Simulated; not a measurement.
# Pb3Se3, r2SCAN: a self-consistent calculation at fixed positions

Program: an electronic-structure code (development build), plane waves with its own PAW datasets. The cell is a known structure type with other elements put in, then strained and with its atoms displaced. It was generated, and needn't be a real material.

## Input

Lengths are in Å, energies in eV and positions fractional. Keys for the starting density, mixing and convergence are left out.

```yaml
crystal:
  lattice:
    - [4.409917, 0.007963, 0.145737]
    - [-2.198063, 3.879898, -0.08263]
    - [0.334214, -0.025848, 10.200255]
  atoms:
    - { symbol: Pb, position: [0.339001, 0.035044, 0.329649] }
    - { symbol: Pb, position: [0.025513, 0.338639, 0.68955] }
    - { symbol: Pb, position: [0.6523, 0.663405, 0.012775] }
    - { symbol: Se, position: [0.274851, 0.028722, 0.842518] }
    - { symbol: Se, position: [0.000731, 0.240268, 0.19641] }
    - { symbol: Se, position: [0.766075, 0.780254, 0.470464] }
kpoints:
  mp_grid: { grid: [5, 5, 2], shift: [0.5, 0.5, 0.0] }
magnetization:
  spin_polarized: false
scf:
  occupations: { method: fermi_dirac }
  lower_state_search: "off"
hamiltonian:
  pseudopotentials: { kind: paw }
  xc: r2scan
basis:
  ecutwfc: 500
```

## Result

- Free energy: -52198.9105 eV per cell, -8699.8184 eV per atom (its zero depends on the PAW datasets)
- Energy extrapolated to zero smearing: -52198.9042 eV per cell
- Valence electrons: 90
- k-points at the start of the run: 26
- Spin: not polarised

Electrons near each atom are the smooth valence density's integral over a sphere (radii in Å: Pb 1.40, Se 1.40). The spheres may overlap, only waves up to 11 Å⁻¹ are summed, and the values aren't ionic charges.

| Atom | Electrons |
|---|---|
| Pb 1 | 12.06 |
| Pb 2 | 11.86 |
| Pb 3 | 11.86 |
| Se 4 | 15.05 |
| Se 5 | 15.11 |
| Se 6 | 15.05 |

Long-wave Fourier components of the smooth valence density, as its integral over the cell times exp(-iG·r), in electrons:

| h k l | d, Å | Re | Im |
|---|---|---|---|
| 0 0 1 | 10.184 | 0.26 | -4.92 |
| 0 0 2 | 5.092 | -6.36 | 9.01 |
| 0 1 0 | 3.884 | 14.9 | -4.42 |
| 1 0 0 | 3.837 | 10.7 | -1.69 |
| 1 -1 0 | 3.824 | 16.1 | 1.51 |
| 1 0 1 | 3.657 | 3.30 | -8.01 |
| 1 -1 1 | 3.652 | 7.17 | -6.18 |
| 0 1 -1 | 3.635 | -0.77 | -3.17 |
| 0 1 1 | 3.623 | -4.02 | -8.47 |
| 1 0 -1 | 3.527 | -11.7 | -6.55 |
| 1 -1 -1 | 3.512 | -7.23 | 1.85 |
| 0 0 3 | 3.394 | -7.49 | -2.83 |
| 1 -1 2 | 3.149 | 49.4 | -1.59 |
| 1 0 2 | 3.148 | -2.97 | 9.35 |

This state isn't known to be the ground state.
